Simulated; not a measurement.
# U4, PBE +U: a self-consistent calculation at fixed positions

Program: an electronic-structure code (development build), plane waves with its own PAW datasets. The cell matches entry 1527120 of the Crystallography Open Database, at 1.037 times its volume per atom.

## Input

Lengths are in Å, energies in eV and positions fractional. Keys for the starting density, mixing and convergence are left out.

```yaml
crystal:
  lattice:
    - [1.43935352, 2.96984316, -4.9910813]
    - [1.43935352, -2.96984316, 0.0]
    - [1.43935352, 2.96984316, 4.9910813]
  atoms:
    - { symbol: U, position: [0.42614, 0.89772, 0.67614], spin: 2.0 }
    - { symbol: U, position: [0.92614, 0.89772, 0.17614], spin: 2.0 }
    - { symbol: U, position: [0.07386, 0.10228, 0.82386], spin: 2.0 }
    - { symbol: U, position: [0.57386, 0.10228, 0.32386], spin: 2.0 }
kpoints:
  mp_grid: { grid: [4, 7, 4], shift: [0.5, 0.0, 0.5] }
magnetization:
  spin_polarized: true
scf:
  occupations: { method: fermi_dirac }
hamiltonian:
  pseudopotentials: { kind: paw }
  xc: pbe
  hubbard:
    projectors: all-electron-ortho-atomic
    sites: [{ species: U, l: f, u: 7.52, j: 0.93 }]
basis:
  ecutwfc: 420
```

## Result

- Free energy: -56347.9617 eV per cell, -14086.9904 eV per atom (its zero depends on the PAW datasets)
- Energy extrapolated to zero smearing: -56347.9030 eV per cell
- Valence electrons: 56
- k-points at the start of the run: 56 (the crystal's symmetry wasn't imposed)
- Spin: collinear
- Total spin moment of the cell: about 0.1 μB

Electrons near each atom are the smooth valence density's integral over a sphere (radii in Å: U 1.40). The spheres may overlap, only waves up to 11 Å⁻¹ are summed, and the values aren't ionic charges. The spin moments are the program's own, from other spheres that don't overlap.

| Atom | Electrons | Spin moment, μB |
|---|---|---|
| U 1 | 11.61 | 2.60 |
| U 2 | 11.61 | -2.59 |
| U 3 | 11.60 | 2.61 |
| U 4 | 11.61 | -2.55 |

Long-wave Fourier components of the smooth valence density, as the integral over the cell of the density times exp(-iG·r), in electrons:

| h k l | d, Å | Re | Im |
|---|---|---|---|
| 1 -1 1 | 2.970 | 6.24 | 0.00 |
| 0 1 0 | 2.591 | 13.6 | -0.01 |
| 1 0 1 | 2.591 | 13.6 | -0.01 |
| 0 1 -2 | 2.552 | -15.7 | 0.00 |
| 2 -1 0 | 2.552 | 15.7 | 0.00 |
| 2 0 -2 | 2.495 | -15.5 | -0.01 |
| 0 0 2 | 2.299 | -7.55 | 0.00 |
| 1 1 -1 | 2.299 | -7.57 | 0.02 |
| 1 -1 -1 | 2.299 | 7.57 | 0.01 |
| 2 0 0 | 2.299 | 7.58 | 0.00 |
| 1 1 -3 | 1.911 | -1.84 | 0.00 |
| 3 -1 -1 | 1.911 | -1.85 | 0.00 |
| 2 0 -3 | 1.863 | -0.01 | 0.02 |
| 1 0 -3 | 1.797 | -4.16 | 0.02 |

A later search on this cell and these settings reached a lower state, so the state above isn't the ground state. An open f shell has many self-consistent states, and a run often ends in a higher one.
